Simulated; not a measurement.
# S4Ba2, HSE06: a self-consistent calculation at fixed positions

Program: an electronic-structure code (development build), plane waves with its own PAW datasets. The cell is a known structure type with other elements put in, at an estimated volume. It was generated, and needn't be a real material. It carries a charge of +2 e.

## Input

Lengths are in Å, energies in eV and positions fractional. Keys for the starting density, mixing and convergence are left out.

```yaml
crystal:
  lattice:
    - [4.195464, 0.0, 0.0]
    - [0.0, 4.195464, 0.0]
    - [0.0, 0.0, 8.559773]
  atoms:
    - { symbol: S, position: [0.0, 0.0, 0.0] }
    - { symbol: S, position: [0.5, 0.5, 0.0] }
    - { symbol: S, position: [0.5, 0.0, 0.63] }
    - { symbol: S, position: [0.0, 0.5, 0.37] }
    - { symbol: Ba, position: [0.5, 0.0, 0.27] }
    - { symbol: Ba, position: [0.0, 0.5, 0.73] }
kpoints:
  mp_grid: { grid: [3, 3, 1], shift: [0, 0, 0] }
magnetization:
  spin_polarized: false
scf:
  occupations: { method: fermi_dirac }
hamiltonian:
  pseudopotentials: { kind: paw }
  xc: hse06
total_charge: 2
basis:
  ecutwfc: 420
```

## Result

The hybrid ran on the mesh above. Its free energy and density were then corrected to a 4×4×2 mesh, by adding the change that a PBE run showed between the two meshes.

- Free energy: -15536.1659 eV per cell, -2589.3610 eV per atom (its zero depends on the PAW datasets)
- Valence electrons: 42
- k-points at the start of the run: 3
- Spin: not polarised

Electrons near each atom are the smooth valence density's integral over a sphere (radii in Å: S 1.32, Ba 1.40). The spheres may overlap, only waves up to 11 Å⁻¹ are summed, and the values aren't ionic charges.

| Atom | Electrons |
|---|---|
| S 1 | 4.80 |
| S 2 | 4.80 |
| S 3 | 4.91 |
| S 4 | 4.91 |
| Ba 5 | 7.33 |
| Ba 6 | 7.33 |

Long-wave Fourier components of the smooth valence density, as the integral over the cell of the density times exp(-iG·r), in electrons:

| h k l | d, Å | Re | Im |
|---|---|---|---|
| 0 0 1 | 8.560 | 1.16 | 0.00 |
| 0 0 2 | 4.280 | -3.70 | 0.00 |
| 0 1 1 | 3.767 | 0.00 | -4.53 |
| 0 1 -1 | 3.767 | 0.00 | 4.53 |
| 1 0 1 | 3.767 | 0.00 | 4.53 |
| 1 0 -1 | 3.767 | 0.00 | -4.53 |
| 0 1 2 | 2.996 | 0.00 | -3.33 |
| 0 1 -2 | 2.996 | 0.00 | 3.33 |
| 1 0 2 | 2.996 | 0.00 | 3.33 |
| 1 0 -2 | 2.996 | 0.00 | -3.33 |
| 1 1 0 | 2.967 | -6.67 | 0.00 |
| 1 -1 0 | 2.967 | -6.67 | 0.00 |
| 0 0 3 | 2.853 | 9.95 | 0.00 |
| 1 1 1 | 2.803 | 8.19 | 0.00 |

This state isn't known to be the ground state.
